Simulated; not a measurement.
# Pt2Si2, a composed functional: a self-consistent calculation at fixed positions

Program: an electronic-structure code (development build), plane waves with its own PAW datasets. The cell is a crystal's, with a point defect. It was generated, and needn't be a real material.

## Input

Lengths are in Å, energies in eV and positions fractional. Keys for the starting density, mixing and convergence are left out.

```yaml
crystal:
  lattice:
    - [-0.043653, 4.090466, 0.029145]
    - [4.202585, -0.043653, -0.003703]
    - [2.083897, 1.98853, -4.973556]
  atoms:
    - { symbol: Pt, position: [0.759937, 0.247517, 0.484834] }
    - { symbol: Pt, position: [0.257459, 0.758296, 0.493542] }
    - { symbol: Si, position: [0.380443, 0.382233, 0.239324] }
    - { symbol: Si, position: [0.626228, 0.65026, 0.735568] }
kpoints:
  mp_grid: { grid: [3, 3, 3], shift: [0, 0, 0] }
magnetization:
  spin_polarized: false
scf:
  occupations: { method: gaussian, width: 0.1096 }
hamiltonian:
  pseudopotentials: { kind: paw }
  xc:
    exchange: pbe
    correlation: pbe
    exx: { coeff: 0.251, omega: 0.156 }
basis:
  ecutwfc: 420
```

## Result

The hybrid ran on the mesh above. Its free energy and density were then corrected to a 5×5×4 mesh, by adding the change that a PBE run showed between the two meshes.

- Free energy: -26324.4180 eV per cell, -6581.1045 eV per atom (its zero depends on the PAW datasets)
- Valence electrons: 44
- k-points at the start of the run: 14
- Spin: not polarised

Electrons near each atom are the smooth valence density's integral over a sphere (radii in Å: Pt 1.40, Si 1.40). The spheres may overlap, only waves up to 11 Å⁻¹ are summed, and the values aren't ionic charges.

| Atom | Electrons |
|---|---|
| Pt 1 | 17.20 |
| Pt 2 | 17.20 |
| Si 3 | 3.64 |
| Si 4 | 3.71 |

Long-wave Fourier components of the smooth valence density, as its integral over the cell times exp(-iG·r), in electrons:

| h k l | d, Å | Re | Im |
|---|---|---|---|
| 0 0 1 | 4.986 | -29.5 | -2.01 |
| 0 1 1 | 3.874 | -4.23 | -0.02 |
| 0 1 0 | 3.870 | -1.43 | 0.22 |
| 1 0 0 | 3.803 | -2.22 | 0.04 |
| 1 0 1 | 3.765 | -1.75 | -0.13 |
| 1 -1 0 | 2.962 | -19.4 | 0.97 |
| 1 1 1 | 2.900 | -19.1 | 0.01 |
| 0 1 2 | 2.609 | 2.55 | 0.24 |
| 0 1 -1 | 2.605 | 0.84 | -0.17 |
| 1 0 -1 | 2.597 | 0.23 | 0.00 |
| 1 0 2 | 2.562 | -0.05 | 0.05 |
| 1 -1 -1 | 2.559 | 18.2 | -1.92 |
| 1 -1 1 | 2.534 | 17.9 | 0.53 |
| 1 1 0 | 2.517 | 17.9 | -1.30 |

This state isn't known to be the ground state.
